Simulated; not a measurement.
# B2O6V2, a composed functional: a self-consistent calculation at fixed positions

Program: an electronic-structure code (development build), plane waves with its own PAW datasets. The cell is disordered. It was generated, and needn't be a real material.

## Input

Lengths are in Å, energies in eV and positions fractional. Keys for the starting density, mixing and convergence are left out.

```yaml
crystal:
  lattice:
    - [4.323429, -0.781875, -0.041689]
    - [0.644532, 4.862997, -0.12909]
    - [-0.695398, 0.030953, 4.556623]
  atoms:
    - { symbol: B, position: [0.653355, 0.797613, 0.324471] }
    - { symbol: B, position: [0.70028, 0.043653, 0.871232] }
    - { symbol: O, position: [0.076526, 0.722566, 0.328668] }
    - { symbol: O, position: [0.416848, 0.498552, 0.106302] }
    - { symbol: O, position: [0.37532, 0.897514, 0.580276] }
    - { symbol: O, position: [0.311406, 0.551181, 0.654822] }
    - { symbol: O, position: [0.1253, 0.0201, 0.817199] }
    - { symbol: O, position: [0.554917, 0.220108, 0.525279] }
    - { symbol: V, position: [0.8442, 0.559691, 0.847844] }
    - { symbol: V, position: [0.02443, 0.202153, 0.343646] }
kpoints:
  mp_grid: { grid: [4, 4, 4], shift: [0.0, 0.0, 0.5] }
magnetization:
  spin_polarized: false
scf:
  occupations: { method: gaussian, width: 0.26 }
  lower_state_search: "off"
hamiltonian:
  pseudopotentials: { kind: paw }
  xc: { exchange: { pbe: 0.49, slater: 0.51 }, correlation: lda }
basis:
  ecutwfc: 420
```

## Result

- Free energy: -9473.9759 eV per cell, -947.3976 eV per atom (its zero depends on the PAW datasets)
- Energy extrapolated to zero smearing: -9473.8231 eV per cell
- Valence electrons: 68
- k-points at the start of the run: 32
- Spin: not polarised

Electrons near each atom are the smooth valence density's integral over a sphere (radii in Å: B 1.15, O 0.95, V 1.40). The spheres may overlap, only waves up to 11 Å⁻¹ are summed, and the values aren't ionic charges.

| Atom | Electrons |
|---|---|
| B 1 | 2.34 |
| B 2 | 2.43 |
| O 3 | 5.50 |
| O 4 | 5.41 |
| O 5 | 5.53 |
| O 6 | 5.44 |
| O 7 | 5.47 |
| O 8 | 5.52 |
| V 9 | 11.73 |
| V 10 | 11.73 |

Long-wave Fourier components of the smooth valence density, as the integral over the cell of the density times exp(-iG·r), in electrons:

| h k l | d, Å | Re | Im |
|---|---|---|---|
| 0 1 0 | 4.896 | -4.92 | -0.74 |
| 0 0 1 | 4.546 | -7.89 | 4.01 |
| 1 0 0 | 4.332 | 7.32 | -4.92 |
| 1 0 -1 | 3.424 | 4.92 | 11.6 |
| 0 1 -1 | 3.413 | -2.87 | 6.86 |
| 1 -1 0 | 3.334 | 0.51 | -2.59 |
| 0 1 1 | 3.256 | -13.6 | 2.26 |
| 1 1 0 | 3.161 | 4.08 | -5.73 |
| 1 0 1 | 2.910 | 0.02 | 2.02 |
| 1 -1 -1 | 2.815 | -3.11 | -0.02 |
| 1 1 -1 | 2.797 | -5.07 | 3.09 |
| 1 -1 1 | 2.578 | 16.4 | -7.81 |
| 0 2 0 | 2.448 | 3.70 | -10.8 |
| 1 1 1 | 2.432 | 0.66 | -5.39 |

This state isn't known to be the ground state.
